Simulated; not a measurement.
# Ni2Si2Ca, a composed functional: a self-consistent calculation at fixed positions

Program: an electronic-structure code (development build), plane waves with its own PAW datasets. The cell is strained, with displaced atoms. It was generated, and needn't be a real material.

## Input

Lengths are in Å, energies in eV and positions fractional. Keys for the starting density, mixing and convergence are left out.

```yaml
crystal:
  lattice:
    - [0.014439, 3.927136, 0.005786]
    - [3.934637, 0.014439, 0.008949]
    - [1.963684, 1.963769, -4.7903]
  atoms:
    - { symbol: Ni, position: [0.243798, 0.773192, 0.482944] }
    - { symbol: Ni, position: [0.756831, 0.275399, 0.498275] }
    - { symbol: Si, position: [0.332891, 0.376895, 0.280073] }
    - { symbol: Si, position: [0.654821, 0.625708, 0.74946] }
    - { symbol: Ca, position: [0.013378, 0.002502, 0.003419] }
kpoints:
  mp_grid: { grid: [5, 5, 4], shift: [0.5, 0.0, 0.5] }
magnetization:
  spin_polarized: false
scf:
  occupations: { method: fermi_dirac, width: 0.0221 }
  lower_state_search: "off"
hamiltonian:
  pseudopotentials: { kind: paw }
  xc: { exchange: r2scan, correlation: pbe }
basis:
  ecutwfc: 500
```

## Result

- Free energy: -14791.9505 eV per cell, -2958.3901 eV per atom (its zero depends on the PAW datasets)
- Energy extrapolated to zero smearing: -14791.9486 eV per cell
- Valence electrons: 54
- k-points at the start of the run: 50
- Spin: not polarised

Electrons near each atom are the smooth valence density's integral over a sphere (radii in Å: Ni 1.38, Si 1.40, Ca 1.40). The spheres may overlap, only waves up to 11 Å⁻¹ are summed, and the values aren't ionic charges.

| Atom | Electrons |
|---|---|
| Ni 1 | 18.15 |
| Ni 2 | 18.15 |
| Si 3 | 4.02 |
| Si 4 | 3.71 |
| Ca 5 | 8.57 |

Long-wave Fourier components of the smooth valence density, as its integral over the cell times exp(-iG·r), in electrons:

| h k l | d, Å | Re | Im |
|---|---|---|---|
| 0 0 1 | 4.798 | -24.8 | -2.03 |
| 0 1 0 | 3.646 | 3.89 | -0.05 |
| 1 0 0 | 3.638 | 5.93 | -0.64 |
| 0 1 1 | 3.635 | 6.01 | -0.17 |
| 1 0 1 | 3.631 | 1.12 | -0.69 |
| 1 1 1 | 2.790 | -19.2 | 1.78 |
| 1 -1 0 | 2.769 | -19.1 | -4.23 |
| 0 1 -1 | 2.487 | 4.52 | 0.31 |
| 1 0 -1 | 2.483 | 5.77 | -0.18 |
| 1 0 2 | 2.476 | 8.69 | -0.30 |
| 0 1 2 | 2.476 | 2.97 | -0.34 |
| 1 1 0 | 2.417 | 28.1 | -4.17 |
| 1 1 2 | 2.406 | 28.3 | -1.53 |
| 1 -1 1 | 2.400 | 28.0 | 4.58 |

This state isn't known to be the ground state.
